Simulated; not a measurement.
# HSnGaCa, RPBE: a self-consistent calculation at fixed positions

Program: an electronic-structure code (development build), plane waves with its own PAW datasets. The cell is strained, with displaced atoms. It was generated, and needn't be a real material.

## Input

Lengths are in Å, energies in eV and positions fractional. Keys for the starting density, mixing and convergence are left out.

```yaml
crystal:
  lattice:
    - [2.248728, 3.645504, 0.08968]
    - [-2.145552, 3.585935, 0.003608]
    - [0.097509, 0.061017, 4.713729]
  atoms:
    - { symbol: H, position: [0.671709, 0.651349, 0.93572] }
    - { symbol: Sn, position: [0.311842, 0.316589, 0.439629] }
    - { symbol: Ga, position: [0.64675, 0.638309, 0.614104] }
    - { symbol: Ca, position: [0.987441, 0.971826, 0.988193] }
kpoints:
  mp_grid: { grid: [5, 5, 4], shift: [0.5, 0.0, 0.5] }
magnetization:
  spin_polarized: false
scf:
  occupations: { method: fermi_dirac, width: 0.05 }
  lower_state_search: "off"
hamiltonian:
  pseudopotentials: { kind: paw }
  xc: rpbe
basis:
  ecutwfc: 420
```

## Result

- Free energy: -11659.4872 eV per cell, -2914.8718 eV per atom (its zero depends on the PAW datasets)
- Energy extrapolated to zero smearing: -11659.4872 eV per cell
- Valence electrons: 38
- k-points at the start of the run: 50
- Spin: not polarised

Electrons near each atom are the smooth valence density's integral over a sphere (radii in Å: H 0.66, Sn 1.40, Ga 1.40, Ca 1.40). The spheres may overlap, only waves up to 11 Å⁻¹ are summed, and the values aren't ionic charges.

| Atom | Electrons |
|---|---|
| H 1 | 0.73 |
| Sn 2 | 12.49 |
| Ga 3 | 12.47 |
| Ca 4 | 8.45 |

Long-wave Fourier components of the smooth valence density, as its integral over the cell times exp(-iG·r), in electrons:

| h k l | d, Å | Re | Im |
|---|---|---|---|
| 0 0 1 | 4.710 | -10.2 | 4.05 |
| 1 0 0 | 3.798 | -3.69 | 0.26 |
| 0 1 0 | 3.708 | -4.50 | 0.66 |
| 1 1 0 | 3.614 | -2.93 | -1.94 |
| 1 0 1 | 3.028 | 4.43 | 0.44 |
| 0 1 -1 | 2.943 | 20.0 | 5.45 |
| 1 1 1 | 2.902 | 19.5 | 3.12 |
| 1 0 -1 | 2.890 | 19.5 | 4.53 |
| 0 1 1 | 2.885 | 4.77 | 0.69 |
| 1 1 -1 | 2.833 | 3.37 | 1.06 |
| 0 0 2 | 2.355 | 10.5 | -2.32 |
| 1 -1 0 | 2.195 | 17.9 | -0.69 |
| 2 1 0 | 2.137 | 16.1 | 6.39 |
| 1 2 0 | 2.088 | 15.4 | 6.83 |

This state isn't known to be the ground state.
